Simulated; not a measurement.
# Ni2F6, PBE with spin-orbit coupling: a self-consistent calculation at fixed positions

Program: an electronic-structure code (development build), plane waves with its own PAW datasets. The cell is a known structure type with other elements put in, at an estimated volume. It was generated, and needn't be a real material.

## Input

Lengths are in Å, energies in eV and positions fractional. Keys for the starting density, mixing and convergence are left out.

```yaml
crystal:
  lattice:
    - [5.087022, 0.0, 0.0]
    - [-2.543511, 4.405491, 0.0]
    - [-2.543511, 1.468494, 4.409143]
  atoms:
    - { symbol: Ni, position: [0.0, 0.0, 0.0], spin: 2, spin_axis: [-0.48011, 0.27719, 0.83226] }
    - { symbol: Ni, position: [0.5, 0.5, 0.5], spin: -2, spin_axis: [-0.48011, 0.27719, 0.83226] }
    - { symbol: F, position: [0.6501, 0.75, 0.75] }
    - { symbol: F, position: [0.25, 0.1501, 0.75] }
    - { symbol: F, position: [0.8499, 0.3499, 0.75] }
    - { symbol: F, position: [0.3499, 0.25, 0.25] }
    - { symbol: F, position: [0.75, 0.8499, 0.25] }
    - { symbol: F, position: [0.1501, 0.6501, 0.25] }
kpoints:
  mp_grid: { grid: [4, 4, 4], shift: [0.0, 0.0, 0.5] }
magnetization:
  noncollinear: true
  spin_orbit: true
scf:
  occupations: { method: fermi_dirac }
hamiltonian:
  pseudopotentials: { kind: paw_fr }
  xc: pbe
basis:
  ecutwfc: 420
```

## Result

- Free energy: -16526.2667 eV per cell, -2065.7833 eV per atom (its zero depends on the PAW datasets)
- Energy extrapolated to zero smearing: -16526.2225 eV per cell
- Valence electrons: 78
- k-points at the start of the run: 32
- Spin: spinor wavefunctions
- Total spin moment of the cell: about (-1.1, -1.8, 0.0) μB

Electrons near each atom are the smooth valence density's integral over a sphere (radii in Å: Ni 1.38, F 0.96). The spheres may overlap, only waves up to 11 Å⁻¹ are summed, and the values aren't ionic charges. The spin moments are the program's own, under a smooth weight round each atom that overlaps its neighbours', so an atom can show some of a neighbour's spin and they needn't add up to the total.

| Atom | Electrons | Spin moment (x, y, z), μB |
|---|---|---|
| Ni 1 | 18.20 | -0.61, -0.67, 0.00 |
| Ni 2 | 18.20 | -0.32, -0.84, 0.00 |
| F 3 | 6.67 | -0.07, -0.12, 0.00 |
| F 4 | 6.67 | -0.07, -0.12, 0.00 |
| F 5 | 6.67 | -0.07, -0.12, 0.00 |
| F 6 | 6.67 | -0.07, -0.12, 0.00 |
| F 7 | 6.67 | -0.07, -0.12, 0.00 |
| F 8 | 6.67 | -0.07, -0.12, 0.00 |

Long-wave Fourier components of the smooth valence density, as its integral over the cell times exp(-iG·r), in electrons:

| h k l | d, Å | Re | Im |
|---|---|---|---|
| 1 0 -1 | 3.667 | 36.0 | 0.00 |
| 1 -1 0 | 3.667 | 36.0 | 0.00 |
| 0 1 1 | 3.667 | 36.0 | 0.00 |
| 0 1 -1 | 2.645 | 18.7 | 0.00 |
| 1 0 1 | 2.645 | 18.7 | 0.00 |
| 1 -1 -2 | 2.645 | 18.7 | 0.00 |
| 1 1 0 | 2.543 | 11.7 | 0.00 |
| 1 -2 -1 | 2.543 | 11.7 | 0.00 |
| 2 -1 -1 | 2.543 | 11.7 | 0.00 |
| 0 0 2 | 2.205 | -3.70 | 0.00 |
| 1 1 -1 | 2.203 | -18.5 | 0.00 |
| 1 -2 0 | 2.203 | 18.5 | 0.00 |
| 2 -1 0 | 2.203 | -18.5 | 0.00 |
| 2 -1 -2 | 2.203 | 18.5 | 0.00 |

This state isn't known to be the ground state.
